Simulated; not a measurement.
# NiO2H2, Hartree-Fock: a self-consistent calculation at fixed positions

Program: an electronic-structure code (development build), plane waves with its own PAW datasets. The cell is strained, with displaced atoms. It was generated, and needn't be a real material.

## Input

Lengths are in Å, energies in eV and positions fractional. Keys for the starting density, mixing and convergence are left out.

```yaml
crystal:
  lattice:
    - [3.131927, -0.014125, 0.002355]
    - [-1.578196, 2.749304, 0.014565]
    - [0.003468, 0.026776, 4.596946]
  atoms:
    - { symbol: Ni, position: [0.004284, 0.020304, 0.003575], spin: 2.0 }
    - { symbol: O, position: [0.352891, 0.687877, 0.209755] }
    - { symbol: O, position: [0.664978, 0.337896, 0.790873] }
    - { symbol: H, position: [0.302297, 0.636712, 0.463591] }
    - { symbol: H, position: [0.656705, 0.324899, 0.543103] }
kpoints:
  mp_grid: { grid: [4, 4, 2], shift: [0, 0, 0] }
magnetization:
  spin_polarized: true
scf:
  occupations: { method: fermi_dirac, width: 0.0751 }
hamiltonian:
  pseudopotentials: { kind: paw }
  xc: hf
basis:
  ecutwfc: 420
```

## Result

The hybrid ran on the mesh above. Its free energy and density were then corrected to a 7×7×4 mesh, by adding the change that a PBE run showed between the two meshes.

- Free energy: -6952.6238 eV per cell, -1390.5248 eV per atom (its zero depends on the PAW datasets)
- Valence electrons: 32
- k-points at the start of the run: 20
- Spin: collinear
- Total spin moment of the cell: about 2.0 μB

Electrons near each atom are the smooth valence density's integral over a sphere (radii in Å: Ni 1.38, O 0.95, H 0.66). The spheres may overlap, only waves up to 11 Å⁻¹ are summed, and the values aren't ionic charges. The spin moments are the program's own, from other spheres that don't overlap.

| Atom | Electrons | Spin moment, μB |
|---|---|---|
| Ni 1 | 17.58 | 1.86 |
| O 2 | 5.86 | 0.05 |
| O 3 | 5.87 | 0.05 |
| H 4 | 0.67 | 0.00 |
| H 5 | 0.72 | 0.00 |

Long-wave Fourier components of the smooth valence density, as its integral over the cell times exp(-iG·r), in electrons:

| h k l | d, Å | Re | Im |
|---|---|---|---|
| 0 0 1 | 4.597 | 16.9 | -0.32 |
| 0 1 0 | 2.742 | 8.42 | -1.38 |
| 1 -1 0 | 2.730 | 8.20 | 1.18 |
| 1 0 0 | 2.709 | 7.71 | -0.12 |
| 0 1 1 | 2.367 | 17.9 | -2.20 |
| 1 -1 -1 | 2.352 | 4.70 | 1.28 |
| 0 1 -1 | 2.343 | 4.72 | -0.65 |
| 1 -1 1 | 2.343 | 17.7 | 1.04 |
| 1 0 1 | 2.341 | 4.93 | -0.18 |
| 1 0 -1 | 2.327 | 17.2 | -0.26 |
| 0 0 2 | 2.298 | 5.76 | -0.52 |
| 0 1 2 | 1.772 | 13.1 | -2.02 |
| 1 -1 -2 | 1.762 | 9.42 | 1.38 |
| 1 0 2 | 1.759 | 9.92 | -0.70 |

This state isn't known to be the ground state.
